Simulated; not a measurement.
# YbIn5Co, PBE: a self-consistent calculation at fixed positions

Program: an electronic-structure code (development build), plane waves with its own PAW datasets. The cell is strained, with displaced atoms. It was generated, and needn't be a real material.

## Input

Lengths are in Å, energies in eV and positions fractional. Keys for the starting density, mixing and convergence are left out.

```yaml
crystal:
  lattice:
    - [4.469969, 0.1026, 0.010769]
    - [0.1026, 4.481157, 0.001496]
    - [0.017557, 0.002439, 7.236466]
  atoms:
    - { symbol: Yb, position: [0.038476, 0.964107, 0.986425] }
    - { symbol: In, position: [0.487056, 0.465511, 0.002772] }
    - { symbol: In, position: [0.463327, 0.02515, 0.290781] }
    - { symbol: In, position: [0.9874, 0.38501, 0.285787] }
    - { symbol: In, position: [0.426584, 0.075862, 0.693775] }
    - { symbol: In, position: [0.982125, 0.488742, 0.661716] }
    - { symbol: Co, position: [0.0007, 0.984694, 0.504527] }
kpoints:
  mp_grid: { grid: [4, 4, 3], shift: [0.0, 0.5, 0.0] }
magnetization:
  spin_polarized: false
scf:
  occupations: { method: fermi_dirac }
  lower_state_search: "off"
hamiltonian:
  pseudopotentials: { kind: paw }
  xc: pbe
basis:
  ecutwfc: 420
```

## Result

- Free energy: -46909.1522 eV per cell, -6701.3075 eV per atom (its zero depends on the PAW datasets)
- Energy extrapolated to zero smearing: -46909.0871 eV per cell
- Valence electrons: 106
- k-points at the start of the run: 24
- Spin: not polarised

Electrons near each atom are the smooth valence density's integral over a sphere (radii in Å: Yb 1.40, In 1.40, Co 1.39). The spheres may overlap, only waves up to 11 Å⁻¹ are summed, and the values aren't ionic charges.

| Atom | Electrons |
|---|---|
| Yb 1 | 22.23 |
| In 2 | 11.63 |
| In 3 | 11.70 |
| In 4 | 11.77 |
| In 5 | 11.72 |
| In 6 | 11.71 |
| Co 7 | 16.96 |

Long-wave Fourier components of the smooth valence density, as its integral over the cell times exp(-iG·r), in electrons:

| h k l | d, Å | Re | Im |
|---|---|---|---|
| 0 0 1 | 7.236 | 1.94 | 0.36 |
| 0 1 0 | 4.478 | 25.6 | -9.58 |
| 1 0 0 | 4.466 | 25.4 | -10.4 |
| 1 0 1 | 3.809 | -4.90 | -2.05 |
| 0 1 1 | 3.808 | -6.82 | 4.23 |
| 0 1 -1 | 3.807 | -0.41 | 4.33 |
| 1 0 -1 | 3.793 | -8.85 | -5.77 |
| 0 0 2 | 3.618 | 14.4 | -3.44 |
| 1 1 0 | 3.237 | 8.31 | -4.54 |
| 1 -1 0 | 3.092 | 9.62 | -14.7 |
| 1 1 1 | 2.959 | 15.6 | 3.44 |
| 1 1 -1 | 2.951 | 24.9 | 2.15 |
| 1 -1 1 | 2.846 | 25.1 | -1.61 |
| 1 -1 -1 | 2.840 | 9.29 | -8.38 |

This state isn't known to be the ground state.
